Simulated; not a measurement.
# Mg4Tl4, PBE: a self-consistent calculation at fixed positions

Program: an electronic-structure code (development build), plane waves with its own PAW datasets. The cell is strained, with displaced atoms. It was generated, and needn't be a real material.

## Input

Lengths are in Å, energies in eV and positions fractional. Keys for the starting density, mixing and convergence are left out.

```yaml
crystal:
  lattice:
    - [7.362751, 3.681737, -0.035269]
    - [-0.014347, 7.392169, -0.037762]
    - [-0.008194, -0.018881, 3.621972]
  atoms:
    - { symbol: Mg, position: [0.029864, 0.011264, 0.905224] }
    - { symbol: Mg, position: [0.984298, 0.506507, 0.042301] }
    - { symbol: Mg, position: [0.509852, 0.232817, 0.936574] }
    - { symbol: Mg, position: [0.469576, 0.746662, 0.09202] }
    - { symbol: Tl, position: [0.214581, 0.124967, 0.500759] }
    - { symbol: Tl, position: [0.215174, 0.666795, 0.503801] }
    - { symbol: Tl, position: [0.775352, 0.326584, 0.430473] }
    - { symbol: Tl, position: [0.711269, 0.94282, 0.519738] }
kpoints:
  mp_grid: { grid: [3, 3, 5], shift: [0.0, 0.0, 0.0] }
magnetization:
  spin_polarized: false
scf:
  occupations: { method: fermi_dirac }
  lower_state_search: "off"
hamiltonian:
  pseudopotentials: { kind: paw }
  xc: pbe
basis:
  ecutwfc: 420
```

## Result

- Free energy: -53470.4183 eV per cell, -6683.8023 eV per atom (its zero depends on the PAW datasets)
- Energy extrapolated to zero smearing: -53470.3590 eV per cell
- Valence electrons: 92
- k-points at the start of the run: 23
- Spin: not polarised

Electrons near each atom are the smooth valence density's integral over a sphere (radii in Å: Mg 1.40, Tl 1.40). The spheres may overlap, only waves up to 11 Å⁻¹ are summed, and the values aren't ionic charges.

| Atom | Electrons |
|---|---|
| Mg 1 | 9.10 |
| Mg 2 | 8.75 |
| Mg 3 | 8.91 |
| Mg 4 | 8.79 |
| Tl 5 | 11.43 |
| Tl 6 | 11.38 |
| Tl 7 | 11.38 |
| Tl 8 | 11.38 |

Long-wave Fourier components of the smooth valence density, as its integral over the cell times exp(-iG·r), in electrons:

| h k l | d, Å | Re | Im |
|---|---|---|---|
| 1 0 0 | 7.370 | 4.09 | -1.92 |
| 0 1 0 | 6.618 | 8.45 | -4.45 |
| 1 1 0 | 6.597 | 6.14 | -2.03 |
| 1 -1 0 | 4.099 | -11.2 | 1.93 |
| 2 1 0 | 4.084 | -4.54 | -8.00 |
| 1 2 0 | 3.696 | -0.67 | 2.45 |
| 2 0 0 | 3.685 | -1.15 | -7.92 |
| 0 0 1 | 3.622 | -5.21 | -1.14 |
| 0 2 0 | 3.309 | -2.31 | -6.49 |
| 2 2 0 | 3.299 | -3.49 | -6.50 |
| 1 0 -1 | 3.256 | -4.77 | -3.04 |
| 1 0 1 | 3.245 | 0.14 | 2.06 |
| 1 1 -1 | 3.190 | 5.56 | -3.97 |
| 0 1 -1 | 3.187 | -9.55 | -7.20 |

This state isn't known to be the ground state.
